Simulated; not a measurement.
# Ga4, HSE06: a self-consistent calculation at fixed positions

Program: an electronic-structure code (development build), plane waves with its own PAW datasets. The cell is a known structure type with other elements put in, then strained and with its atoms displaced. It was generated, and needn't be a real material.

## Input

Lengths are in Å, energies in eV and positions fractional. Keys for the starting density, mixing and convergence are left out.

```yaml
crystal:
  lattice:
    - [2.989692, -0.018138, 0.028916]
    - [-1.510554, 2.516121, -0.033943]
    - [0.09326, -0.072565, 9.593773]
  atoms:
    - { symbol: Ga, position: [0.924872, 0.901784, 0.027695] }
    - { symbol: Ga, position: [0.941357, 0.023154, 0.476257] }
    - { symbol: Ga, position: [0.351341, 0.666078, 0.72618] }
    - { symbol: Ga, position: [0.678535, 0.289493, 0.256504] }
kpoints:
  mp_grid: { grid: [5, 5, 1], shift: [0, 0, 0] }
magnetization:
  spin_polarized: false
scf:
  occupations: { method: fermi_dirac }
hamiltonian:
  pseudopotentials: { kind: paw }
  xc: hse06
basis:
  ecutwfc: 420
```

## Result

The hybrid ran on the mesh above. Its free energy and density were then corrected to a 7×7×2 mesh, by adding the change that a PBE run showed between the two meshes.

- Free energy: -15133.3339 eV per cell, -3783.3335 eV per atom (its zero depends on the PAW datasets)
- Valence electrons: 52
- k-points at the start of the run: 13
- Spin: not polarised

Electrons near each atom are the smooth valence density's integral over a sphere (radii in Å: Ga 1.40). The spheres may overlap, only waves up to 11 Å⁻¹ are summed, and the values aren't ionic charges.

| Atom | Electrons |
|---|---|
| Ga 1 | 11.85 |
| Ga 2 | 11.98 |
| Ga 3 | 11.77 |
| Ga 4 | 12.06 |

Long-wave Fourier components of the smooth valence density, as its integral over the cell times exp(-iG·r), in electrons:

| h k l | d, Å | Re | Im |
|---|---|---|---|
| 0 0 1 | 9.592 | -2.41 | -4.13 |
| 0 0 2 | 4.796 | -0.63 | -2.86 |
| 0 0 3 | 3.197 | 4.89 | -7.87 |
| 1 -1 0 | 2.581 | 5.77 | 5.17 |
| 1 0 0 | 2.554 | 6.55 | 7.56 |
| 1 -1 1 | 2.508 | -10.5 | -5.41 |
| 0 1 0 | 2.507 | 8.59 | 2.64 |
| 1 -1 -1 | 2.477 | 13.7 | -6.59 |
| 1 0 1 | 2.473 | 15.2 | -2.22 |
| 1 0 -1 | 2.462 | -14.2 | 5.00 |
| 0 1 -1 | 2.434 | 13.2 | 9.30 |
| 0 1 1 | 2.416 | -14.6 | 0.67 |
| 0 0 4 | 2.398 | 26.9 | 2.54 |
| 1 -1 2 | 2.296 | 23.3 | 0.52 |

This state isn't known to be the ground state.
